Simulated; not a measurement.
# CdF2, r2SCAN: a self-consistent calculation at fixed positions

Program: an electronic-structure code (development build), plane waves with its own PAW datasets. The system is an isolated atom, molecule or cluster in a periodic box.

## Input

Lengths are in Å, energies in eV and positions fractional. Keys for the starting density, mixing and convergence are left out.

```yaml
crystal:
  lattice:
    - [15.555909, 0.0, 0.0]
    - [0.0, 15.555909, 0.0]
    - [0.0, 0.0, 15.555909]
  atoms:
    - { symbol: Cd, position: [0.5, 0.5, 0.5] }
    - { symbol: F, position: [0.5, 0.5, 0.617171743] }
    - { symbol: F, position: [0.5, 0.5, 0.382828257] }
kpoints:
  mp_grid: { grid: [1, 1, 1], shift: [0.0, 0.0, 0.0] }
magnetization:
  spin_polarized: false
scf:
  occupations: { method: gaussian, width: 0.0357 }
  lower_state_search: "off"
hamiltonian:
  pseudopotentials: { kind: paw }
  xc: r2scan
basis:
  ecutwfc: 500
```

## Result

- Free energy: -9886.1577 eV per cell, -3295.3859 eV per atom (its zero depends on the PAW datasets)
- Energy extrapolated to zero smearing: -9886.1577 eV per cell
- Valence electrons: 34
- k-points at the start of the run: 1
- Spin: not polarised

Electrons near each atom are the smooth valence density's integral over a sphere (radii in Å: Cd 1.40, F 0.96). The spheres may overlap, only waves up to 11 Å⁻¹ are summed, and the values aren't ionic charges.

| Atom | Electrons |
|---|---|
| Cd 1 | 19.33 |
| F 2 | 6.76 |
| F 3 | 6.76 |

Long-wave Fourier components of the smooth valence density, as its integral over the cell times exp(-iG·r), in electrons:

| h k l | d, Å | Re | Im |
|---|---|---|---|
| 0 0 1 | 15.556 | -29.7 | 0.00 |
| 0 1 0 | 15.556 | -33.5 | 0.00 |
| 1 0 0 | 15.556 | -33.5 | 0.00 |
| 0 1 1 | 11.000 | 29.3 | 0.00 |
| 0 1 -1 | 11.000 | 29.3 | 0.00 |
| 1 0 1 | 11.000 | 29.3 | 0.00 |
| 1 0 -1 | 11.000 | 29.3 | 0.00 |
| 1 1 0 | 11.000 | 33.1 | 0.00 |
| 1 -1 0 | 11.000 | 33.1 | 0.00 |
| 1 1 1 | 8.981 | -28.9 | 0.00 |
| 1 1 -1 | 8.981 | -28.9 | 0.00 |
| 1 -1 1 | 8.981 | -28.9 | 0.00 |
| 1 -1 -1 | 8.981 | -28.9 | 0.00 |
| 0 0 2 | 7.778 | 19.4 | 0.00 |

This state isn't known to be the ground state.
